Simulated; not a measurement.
# K2In2Te4, PBE: a self-consistent calculation at fixed positions

Program: an electronic-structure code (development build), plane waves with its own PAW datasets. The cell is strained, with displaced atoms. It was generated, and needn't be a real material.

## Input

Lengths are in Å, energies in eV and positions fractional. Keys for the starting density, mixing and convergence are left out.

```yaml
crystal:
  lattice:
    - [-4.175149, 4.301703, 3.592465]
    - [4.233855, -4.378501, 3.751801]
    - [4.145037, 4.348388, -3.68277]
  atoms:
    - { symbol: K, position: [0.208137, 0.25113, 0.988442] }
    - { symbol: K, position: [0.806192, 0.788124, 0.033931] }
    - { symbol: In, position: [0.783306, 0.278457, 0.519275] }
    - { symbol: In, position: [0.248546, 0.755811, 0.503224] }
    - { symbol: Te, position: [0.233111, 0.362618, 0.534144] }
    - { symbol: Te, position: [0.340358, 0.836205, 0.177027] }
    - { symbol: Te, position: [0.807583, 0.637464, 0.512816] }
    - { symbol: Te, position: [0.690877, 0.165756, 0.824709] }
kpoints:
  mp_grid: { grid: [3, 3, 3], shift: [0.0, 0.5, 0.0] }
magnetization:
  spin_polarized: false
scf:
  occupations: { method: fermi_dirac }
  lower_state_search: "off"
hamiltonian:
  pseudopotentials: { kind: paw }
  xc: pbe
basis:
  ecutwfc: 420
```

## Result

- Free energy: -42195.5774 eV per cell, -5274.4472 eV per atom (its zero depends on the PAW datasets)
- Energy extrapolated to zero smearing: -42195.5771 eV per cell
- Valence electrons: 108
- k-points at the start of the run: 14
- Spin: not polarised

Electrons near each atom are the smooth valence density's integral over a sphere (radii in Å: K 1.40, In 1.40, Te 1.40). The spheres may overlap, only waves up to 11 Å⁻¹ are summed, and the values aren't ionic charges.

| Atom | Electrons |
|---|---|
| K 1 | 7.85 |
| K 2 | 7.84 |
| In 3 | 11.63 |
| In 4 | 11.51 |
| Te 5 | 14.15 |
| Te 6 | 14.19 |
| Te 7 | 14.25 |
| Te 8 | 14.24 |

Long-wave Fourier components of the smooth valence density, as the integral over the cell of the density times exp(-iG·r), in electrons:

| h k l | d, Å | Re | Im |
|---|---|---|---|
| 1 -1 0 | 6.038 | -18.8 | 1.49 |
| 0 0 1 | 5.997 | -22.1 | 4.49 |
| 0 1 -1 | 5.656 | 1.40 | 2.42 |
| 0 1 0 | 5.566 | -3.62 | -0.14 |
| 1 0 0 | 5.541 | 0.78 | -0.06 |
| 1 0 -1 | 5.478 | 9.09 | -1.53 |
| 1 -1 1 | 4.324 | 4.22 | 4.26 |
| 1 -1 -1 | 4.189 | 9.60 | 3.88 |
| 1 1 -1 | 3.671 | 13.9 | 1.71 |
| 1 -2 1 | 3.449 | 28.3 | -7.00 |
| 0 1 -2 | 3.413 | -33.1 | -3.40 |
| 1 -2 0 | 3.394 | -32.6 | 3.54 |
| 1 0 1 | 3.382 | -21.8 | 2.99 |
| 2 -1 0 | 3.376 | 29.5 | -6.02 |

This state isn't known to be the ground state.
